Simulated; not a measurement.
# BrBeAs3, r2SCAN: a self-consistent calculation at fixed positions

Program: an electronic-structure code (development build), plane waves with its own PAW datasets. The cell is a known structure type with other elements put in, at an estimated volume, with no exact symmetry. It was generated, and needn't be a real material.

## Input

Lengths are in Å, energies in eV and positions fractional. Keys for the starting density, mixing and convergence are left out.

```yaml
crystal:
  lattice:
    - [3.95597707, 0.03855211, -0.02603307]
    - [0.03855211, 3.9162577, 0.05869643]
    - [-0.02603307, 0.05869643, 4.08257629]
  atoms:
    - { symbol: Br, position: [0.494118, 0.514492, 0.497473] }
    - { symbol: Be, position: [0.009836, 0.007476, 0.994594] }
    - { symbol: As, position: [0.000118, 0.008895, 0.494193] }
    - { symbol: As, position: [0.492208, 0.002028, 0.99088] }
    - { symbol: As, position: [0.990977, 0.510876, 0.985714] }
kpoints:
  mp_grid: { grid: [5, 5, 5], shift: [0.0, 0.5, 0.5] }
magnetization:
  spin_polarized: false
scf:
  occupations: { method: fermi_dirac }
  lower_state_search: "off"
hamiltonian:
  pseudopotentials: { kind: paw }
  xc: r2scan
basis:
  ecutwfc: 500
```

## Result

- Free energy: -17471.5824 eV per cell, -3494.3165 eV per atom (its zero depends on the PAW datasets)
- Energy extrapolated to zero smearing: -17471.5448 eV per cell
- Valence electrons: 54
- k-points at the start of the run: 63
- Spin: not polarised

Electrons near each atom are the smooth valence density's integral over a sphere (radii in Å: Br 1.40, Be 1.31, As 1.40). The spheres may overlap, only waves up to 11 Å⁻¹ are summed, and the values aren't ionic charges.

| Atom | Electrons |
|---|---|
| Br 1 | 6.39 |
| Be 2 | 4.34 |
| As 3 | 14.45 |
| As 4 | 14.53 |
| As 5 | 14.56 |

Long-wave Fourier components of the smooth valence density, as its integral over the cell times exp(-iG·r), in electrons:

| h k l | d, Å | Re | Im |
|---|---|---|---|
| 0 0 1 | 4.081 | 8.66 | 1.28 |
| 1 0 0 | 3.955 | 8.65 | -0.15 |
| 0 1 0 | 3.914 | 8.64 | 0.32 |
| 0 1 1 | 2.868 | -6.48 | 0.22 |
| 1 0 -1 | 2.859 | -6.47 | 0.10 |
| 1 0 1 | 2.821 | -6.50 | 0.15 |
| 1 1 0 | 2.810 | -6.50 | -0.99 |
| 0 1 -1 | 2.784 | -6.34 | 1.40 |
| 1 -1 0 | 2.755 | -6.41 | -0.96 |
| 1 1 1 | 2.327 | -25.9 | -1.23 |
| 1 -1 -1 | 2.316 | -25.9 | -0.68 |
| 1 1 -1 | 2.302 | -25.6 | 1.81 |
| 1 -1 1 | 2.252 | -24.9 | -3.61 |
| 0 0 2 | 2.041 | 22.7 | 2.70 |

This state isn't known to be the ground state.
